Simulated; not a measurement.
# Ba2Zn4, PBE: a self-consistent calculation at fixed positions

Program: an electronic-structure code (development build), plane waves with its own PAW datasets. The cell is a known structure type with other elements put in, at an estimated volume. It was generated, and needn't be a real material.

## Input

Lengths are in Å, energies in eV and positions fractional. Keys for the starting density, mixing and convergence are left out.

```yaml
crystal:
  lattice:
    - [4.636109, 0.0, 0.0]
    - [0.0, 3.901712, 0.0]
    - [-1.691846, 0.0, 8.275023]
  atoms:
    - { symbol: Ba, position: [0.41978, 0.25, 0.2847] }
    - { symbol: Ba, position: [0.58022, 0.75, 0.7153] }
    - { symbol: Zn, position: [0.82881, 0.25, 0.02234] }
    - { symbol: Zn, position: [0.17119, 0.75, 0.97766] }
    - { symbol: Zn, position: [0.0391, 0.25, 0.6047] }
    - { symbol: Zn, position: [0.9609, 0.75, 0.3953] }
kpoints:
  mp_grid: { grid: [4, 5, 2], shift: [0.5, 0.5, 0.5] }
magnetization:
  spin_polarized: false
scf:
  occupations: { method: fermi_dirac }
  lower_state_search: "off"
hamiltonian:
  pseudopotentials: { kind: paw }
  xc: pbe
basis:
  ecutwfc: 420
```

## Result

- Free energy: -25174.4542 eV per cell, -4195.7424 eV per atom (its zero depends on the PAW datasets)
- Energy extrapolated to zero smearing: -25174.3795 eV per cell
- Valence electrons: 68
- k-points at the start of the run: 12
- Spin: not polarised

Electrons near each atom are the smooth valence density's integral over a sphere (radii in Å: Ba 1.40, Zn 1.40). The spheres may overlap, only waves up to 11 Å⁻¹ are summed, and the values aren't ionic charges.

| Atom | Electrons |
|---|---|
| Ba 1 | 7.47 |
| Ba 2 | 7.47 |
| Zn 3 | 11.16 |
| Zn 4 | 11.16 |
| Zn 5 | 11.25 |
| Zn 6 | 11.25 |

Long-wave Fourier components of the smooth valence density, as its integral over the cell times exp(-iG·r), in electrons:

| h k l | d, Å | Re | Im |
|---|---|---|---|
| 0 0 1 | 8.275 | 0.86 | 0.00 |
| 1 0 0 | 4.542 | 18.8 | 0.00 |
| 1 0 -1 | 4.368 | -3.82 | 0.00 |
| 0 0 2 | 4.138 | 13.9 | 0.00 |
| 1 0 1 | 3.683 | -3.10 | 0.00 |
| 0 1 1 | 3.529 | 0.03 | 0.00 |
| 0 1 -1 | 3.529 | -0.03 | 0.00 |
| 1 0 -2 | 3.419 | 17.4 | 0.00 |
| 1 1 0 | 2.960 | 7.38 | 0.00 |
| 1 -1 0 | 2.960 | -7.38 | 0.00 |
| 1 1 -1 | 2.910 | 4.01 | 0.00 |
| 1 -1 -1 | 2.910 | -4.01 | 0.00 |
| 0 1 2 | 2.839 | -17.6 | 0.00 |
| 0 1 -2 | 2.839 | 17.6 | 0.00 |

This state isn't known to be the ground state.
